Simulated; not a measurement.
# Ge2EuAg2, HSE06: a self-consistent calculation at fixed positions

Program: an electronic-structure code (development build), plane waves with its own PAW datasets. The cell is a known structure type with other elements put in, at an estimated volume. It was generated, and needn't be a real material.

## Input

Lengths are in Å, energies in eV and positions fractional. Keys for the starting density, mixing and convergence are left out.

```yaml
crystal:
  lattice:
    - [0.0, 4.379686, 0.0]
    - [4.379686, 0.0, 0.0]
    - [2.189843, 2.189843, -5.591738]
  atoms:
    - { symbol: Ge, position: [0.38, 0.38, 0.24] }
    - { symbol: Ge, position: [0.62, 0.62, 0.76] }
    - { symbol: Eu, position: [0.0, 0.0, 0.0], spin: 7.0 }
    - { symbol: Ag, position: [0.75, 0.25, 0.5] }
    - { symbol: Ag, position: [0.25, 0.75, 0.5] }
kpoints:
  mp_grid: { grid: [5, 5, 3], shift: [0, 0, 0] }
magnetization:
  spin_polarized: true
scf:
  occupations: { method: fermi_dirac, width: 0.0152 }
hamiltonian:
  pseudopotentials: { kind: paw }
  xc: hse06
basis:
  ecutwfc: 420
```

## Result

- Free energy: -32549.6586 eV per cell, -6509.9317 eV per atom (its zero depends on the PAW datasets)
- Energy extrapolated to zero smearing: -32549.6586 eV per cell
- Valence electrons: 83
- k-points at the start of the run: 24
- Spin: collinear
- Total spin moment of the cell: about 7.0 μB

Electrons near each atom are the smooth valence density's integral over a sphere (radii in Å: Ge 1.40, Eu 1.40, Ag 1.40). The spheres may overlap, only waves up to 11 Å⁻¹ are summed, and the values aren't ionic charges. The spin moments are the program's own, from other spheres that don't overlap.

| Atom | Electrons | Spin moment, μB |
|---|---|---|
| Ge 1 | 12.94 | -0.01 |
| Ge 2 | 12.94 | -0.01 |
| Eu 3 | 14.77 | 6.93 |
| Ag 4 | 18.20 | 0.00 |
| Ag 5 | 18.20 | 0.00 |

Long-wave Fourier components of the smooth valence density, as its integral over the cell times exp(-iG·r), in electrons:

| h k l | d, Å | Re | Im |
|---|---|---|---|
| 0 0 1 | 5.592 | -17.9 | 0.00 |
| 0 1 0 | 4.078 | -4.24 | 0.00 |
| 0 1 1 | 4.078 | -4.22 | 0.00 |
| 1 0 0 | 4.078 | -4.24 | 0.00 |
| 1 0 1 | 4.078 | -4.22 | 0.00 |
| 1 1 1 | 3.097 | 3.80 | 0.00 |
| 1 -1 0 | 3.097 | 3.76 | 0.00 |
| 0 1 2 | 2.839 | 21.2 | 0.00 |
| 0 1 -1 | 2.839 | 21.2 | 0.00 |
| 1 0 2 | 2.839 | 21.2 | 0.00 |
| 1 0 -1 | 2.839 | 21.2 | 0.00 |
| 0 0 2 | 2.796 | 14.7 | 0.00 |
| 1 1 0 | 2.709 | 33.4 | 0.00 |
| 1 1 2 | 2.709 | 33.4 | 0.00 |

This state isn't known to be the ground state.
